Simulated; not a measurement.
# Cu2Ni2Bi3, PBE: a self-consistent calculation at fixed positions

Program: an electronic-structure code (development build), plane waves with its own PAW datasets. The cell is a crystal's, with a point defect. It was generated, and needn't be a real material.

## Input

Lengths are in Å, energies in eV and positions fractional. Keys for the starting density, mixing and convergence are left out.

```yaml
crystal:
  lattice:
    - [4.42889, 0.123886, 0.032286]
    - [2.065514, -5.254372, 0.112637]
    - [-0.054142, 0.134604, -7.183494]
  atoms:
    - { symbol: Cu, position: [0.788518, 0.435654, 0.735896], spin: 1.0 }
    - { symbol: Cu, position: [0.199848, 0.567041, 0.254957], spin: 1.0 }
    - { symbol: Ni, position: [0.094782, 0.835842, 0.734566], spin: -2.0 }
    - { symbol: Ni, position: [0.907905, 0.194965, 0.273527], spin: -2.0 }
    - { symbol: Bi, position: [0.361241, 0.288608, 0.9726] }
    - { symbol: Bi, position: [0.663525, 0.697207, 0.427476] }
    - { symbol: Bi, position: [0.35082, 0.270855, 0.572516] }
kpoints:
  mp_grid: { grid: [4, 4, 3], shift: [0.5, 0.5, 0.5] }
magnetization:
  spin_polarized: true
scf:
  occupations: { method: gaussian, width: 0.015 }
hamiltonian:
  pseudopotentials: { kind: paw }
  xc: pbe
basis:
  ecutwfc: 420
```

## Result

- Free energy: -62114.0291 eV per cell, -8873.4327 eV per atom (its zero depends on the PAW datasets)
- Energy extrapolated to zero smearing: -62114.0289 eV per cell
- Valence electrons: 119
- k-points at the start of the run: 24
- Spin: collinear
- Total spin moment of the cell: about -0.4 μB

Electrons near each atom are the smooth valence density's integral over a sphere (radii in Å: Cu 1.40, Ni 1.38, Bi 1.40). The spheres may overlap, only waves up to 11 Å⁻¹ are summed, and the values aren't ionic charges. The spin moments are the program's own, from other spheres that don't overlap.

| Atom | Electrons | Spin moment, μB |
|---|---|---|
| Cu 1 | 18.49 | 0.00 |
| Cu 2 | 18.59 | 0.00 |
| Ni 3 | 16.99 | -0.28 |
| Ni 4 | 17.10 | -0.12 |
| Bi 5 | 12.86 | -0.01 |
| Bi 6 | 12.91 | 0.00 |
| Bi 7 | 12.92 | 0.00 |

Long-wave Fourier components of the smooth valence density, as its integral over the cell times exp(-iG·r), in electrons:

| h k l | d, Å | Re | Im |
|---|---|---|---|
| 0 0 1 | 7.179 | -16.9 | 2.27 |
| 0 1 0 | 5.307 | -26.0 | -13.1 |
| 0 1 -1 | 4.346 | 5.81 | -11.7 |
| 0 1 1 | 4.193 | -1.71 | -5.19 |
| 1 0 0 | 4.167 | 16.4 | -7.30 |
| 1 1 0 | 4.004 | 10.5 | 4.77 |
| 1 0 -1 | 3.605 | 5.67 | -6.22 |
| 1 0 1 | 3.603 | -5.91 | -11.3 |
| 0 0 2 | 3.590 | -39.1 | 2.79 |
| 1 1 -1 | 3.541 | -6.07 | 8.31 |
| 1 1 1 | 3.454 | 11.2 | 10.6 |
| 0 1 -2 | 3.026 | 16.2 | -6.61 |
| 0 1 2 | 2.923 | 6.60 | -6.86 |
| 1 -1 0 | 2.842 | -1.54 | -6.39 |

This state isn't known to be the ground state.
